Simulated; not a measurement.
# Mo2O4, B3LYP: a self-consistent calculation at fixed positions

Program: an electronic-structure code (development build), plane waves with its own PAW datasets. The cell is strained, with displaced atoms. It was generated, and needn't be a real material.

## Input

Lengths are in Å, energies in eV and positions fractional. Keys for the starting density, mixing and convergence are left out.

```yaml
crystal:
  lattice:
    - [4.778364, 0.007627, -0.015093]
    - [0.007627, 4.756008, -0.015974]
    - [-0.008761, -0.009272, 2.767925]
  atoms:
    - { symbol: Mo, position: [0.990247, 0.987121, 0.031904] }
    - { symbol: Mo, position: [0.471666, 0.53126, 0.533398] }
    - { symbol: O, position: [0.317373, 0.278125, 0.007801] }
    - { symbol: O, position: [0.167554, 0.800899, 0.498565] }
    - { symbol: O, position: [0.750777, 0.681177, 0.992975] }
    - { symbol: O, position: [0.804111, 0.19254, 0.499571] }
kpoints:
  mp_grid: { grid: [2, 2, 4], shift: [0, 0, 0] }
magnetization:
  spin_polarized: false
scf:
  occupations: { method: methfessel_paxton, width: 0.0259 }
hamiltonian:
  pseudopotentials: { kind: paw }
  xc: b3lyp
basis:
  ecutwfc: 420
```

## Result

The hybrid ran on the mesh above. Its free energy and density were then corrected to a 4×4×6 mesh, by adding the change that a BLYP run showed between the two meshes.

- Free energy: -12211.2875 eV per cell, -2035.2146 eV per atom (its zero depends on the PAW datasets)
- Valence electrons: 52
- k-points at the start of the run: 12
- Spin: not polarised

Electrons near each atom are the smooth valence density's integral over a sphere (radii in Å: Mo 1.40, O 0.95). The spheres may overlap, only waves up to 11 Å⁻¹ are summed, and the values aren't ionic charges.

| Atom | Electrons |
|---|---|
| Mo 1 | 14.22 |
| Mo 2 | 13.25 |
| O 3 | 5.83 |
| O 4 | 6.06 |
| O 5 | 5.89 |
| O 6 | 5.88 |

Long-wave Fourier components of the smooth valence density, as the integral over the cell of the density times exp(-iG·r), in electrons:

| h k l | d, Å | Re | Im |
|---|---|---|---|
| 1 0 0 | 4.778 | 2.37 | -0.34 |
| 0 1 0 | 4.756 | 0.50 | 2.53 |
| 1 1 0 | 3.376 | 17.9 | 2.83 |
| 1 -1 0 | 3.365 | 18.3 | -0.66 |
| 0 0 1 | 2.768 | 0.05 | -0.03 |
| 1 0 -1 | 2.402 | 6.69 | 3.73 |
| 0 1 -1 | 2.399 | 6.91 | 1.43 |
| 2 0 0 | 2.389 | 0.20 | 4.82 |
| 1 0 1 | 2.389 | 6.47 | -0.89 |
| 0 1 1 | 2.385 | 5.98 | -3.35 |
| 0 2 0 | 2.378 | -0.65 | -3.12 |
| 1 1 -1 | 2.150 | -12.8 | 0.60 |
| 1 -1 1 | 2.138 | 10.9 | -3.69 |
| 2 1 0 | 2.138 | 7.39 | -0.52 |

This state isn't known to be the ground state.
